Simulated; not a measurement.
# Ag3Sn3Au3, r2SCAN with spin-orbit coupling: a self-consistent calculation at fixed positions

Program: an electronic-structure code (development build), plane waves with its own PAW datasets. The cell is a known structure type with other elements put in, then strained and with its atoms displaced. It was generated, and needn't be a real material.

## Input

Lengths are in Å, energies in eV and positions fractional. Keys for the starting density, mixing and convergence are left out.

```yaml
crystal:
  lattice:
    - [2.293446, 4.10798, -0.002076]
    - [-2.381267, 4.158683, -0.009077]
    - [0.015884, -0.01461, 11.104249]
  atoms:
    - { symbol: Ag, position: [0.356288, 0.367259, 0.174559] }
    - { symbol: Ag, position: [0.366132, 0.295022, 0.779446] }
    - { symbol: Sn, position: [0.320284, 0.323353, 0.507366] }
    - { symbol: Au, position: [0.948392, 0.001716, 0.342001] }
    - { symbol: Au, position: [0.046573, 0.973796, 0.666552] }
    - { symbol: Au, position: [0.993582, 0.019745, 0.026145] }
    - { symbol: Ag, position: [0.625258, 0.66543, 0.509615] }
    - { symbol: Sn, position: [0.712285, 0.662724, 0.148972] }
    - { symbol: Sn, position: [0.590724, 0.705912, 0.870999] }
kpoints:
  mp_grid: { grid: [5, 5, 2], shift: [0.0, 0.0, 0.5] }
magnetization:
  noncollinear: true
  spin_orbit: true
scf:
  occupations: { method: fermi_dirac, width: 0.0552 }
hamiltonian:
  pseudopotentials: { kind: paw_fr }
  xc: r2scan
basis:
  ecutwfc: 500
```

## Result

- Free energy: -80286.9002 eV per cell, -8920.7667 eV per atom (its zero depends on the PAW datasets)
- Energy extrapolated to zero smearing: -80286.8741 eV per cell
- Valence electrons: 156
- k-points at the start of the run: 25
- Spin: spinor wavefunctions, with every site's spin moment under 0.01 μB

Electrons near each atom are the smooth valence density's integral over a sphere (radii in Å: Ag 1.40, Sn 1.40, Au 1.40). The spheres may overlap, only waves up to 11 Å⁻¹ are summed, and the values aren't ionic charges.

| Atom | Electrons |
|---|---|
| Ag 1 | 18.05 |
| Ag 2 | 18.03 |
| Sn 3 | 12.16 |
| Au 4 | 17.65 |
| Au 5 | 17.70 |
| Au 6 | 17.73 |
| Ag 7 | 18.05 |
| Sn 8 | 12.19 |
| Sn 9 | 12.11 |

Long-wave Fourier components of the smooth valence density, as its integral over the cell times exp(-iG·r), in electrons:

| h k l | d, Å | Re | Im |
|---|---|---|---|
| 0 0 1 | 11.104 | -3.91 | -0.11 |
| 0 0 2 | 5.552 | -0.48 | -14.5 |
| 1 1 0 | 4.133 | 12.2 | 5.59 |
| 0 1 0 | 4.106 | 8.82 | -2.91 |
| 1 0 0 | 4.032 | -2.99 | -5.19 |
| 1 1 -1 | 3.876 | -6.67 | 6.13 |
| 1 1 1 | 3.870 | 8.07 | -1.63 |
| 0 1 -1 | 3.856 | -0.54 | -7.06 |
| 0 1 1 | 3.847 | 2.12 | 1.38 |
| 1 0 1 | 3.791 | 12.7 | -7.67 |
| 1 0 -1 | 3.788 | -9.95 | 8.67 |
| 0 0 3 | 3.701 | -22.1 | -11.8 |
| 1 1 -2 | 3.319 | -0.86 | -23.6 |
| 1 1 2 | 3.311 | 4.74 | -24.4 |

This state isn't known to be the ground state.
